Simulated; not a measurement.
# LuBr2, PBE: a self-consistent calculation at fixed positions

Program: an electronic-structure code (development build), plane waves with its own PAW datasets. The system is an isolated atom, molecule or cluster in a periodic box.

## Input

Lengths are in Å, energies in eV and positions fractional. Keys for the starting density, mixing and convergence are left out.

```yaml
crystal:
  lattice:
    - [14.932901, 0.0, 0.0]
    - [0.0, 14.932901, 0.0]
    - [0.0, 0.0, 14.932901]
  atoms:
    - { symbol: Lu, position: [0.5, 0.5, 0.5] }
    - { symbol: Br, position: [0.652043931, 0.5, 0.605477515] }
    - { symbol: Br, position: [0.347956069, 0.5, 0.605477515] }
kpoints:
  mp_grid: { grid: [1, 1, 1], shift: [0.0, 0.0, 0.0] }
magnetization:
  spin_polarized: false
scf:
  occupations: { method: fermi_dirac }
  lower_state_search: "off"
hamiltonian:
  pseudopotentials: { kind: paw }
  xc: pbe
basis:
  ecutwfc: 420
```

## Result

- Free energy: -20300.3234 eV per cell, -6766.7745 eV per atom (its zero depends on the PAW datasets)
- Energy extrapolated to zero smearing: -20300.2541 eV per cell
- Valence electrons: 39
- k-points at the start of the run: 1
- Spin: not polarised

Electrons near each atom are the smooth valence density's integral over a sphere (radii in Å: Lu 1.40, Br 1.40). The spheres may overlap, only waves up to 11 Å⁻¹ are summed, and the values aren't ionic charges.

| Atom | Electrons |
|---|---|
| Lu 1 | 22.60 |
| Br 2 | 6.01 |
| Br 3 | 6.01 |

Long-wave Fourier components of the smooth valence density, as its integral over the cell times exp(-iG·r), in electrons:

| h k l | d, Å | Re | Im |
|---|---|---|---|
| 0 0 1 | 14.933 | -35.0 | 8.63 |
| 0 1 0 | 14.933 | -38.0 | 0.00 |
| 1 0 0 | 14.933 | -32.1 | 0.00 |
| 0 1 1 | 10.559 | 34.2 | -8.30 |
| 0 1 -1 | 10.559 | 34.2 | 8.30 |
| 1 0 1 | 10.559 | 29.7 | -4.84 |
| 1 0 -1 | 10.559 | 29.7 | 4.84 |
| 1 1 0 | 10.559 | 31.3 | 0.00 |
| 1 -1 0 | 10.559 | 31.3 | 0.00 |
| 1 1 1 | 8.621 | -29.0 | 4.66 |
| 1 1 -1 | 8.621 | -29.0 | -4.66 |
| 1 -1 1 | 8.621 | -29.0 | 4.66 |
| 1 -1 -1 | 8.621 | -29.0 | -4.66 |
| 0 0 2 | 7.466 | 25.8 | -12.2 |

This state isn't known to be the ground state.
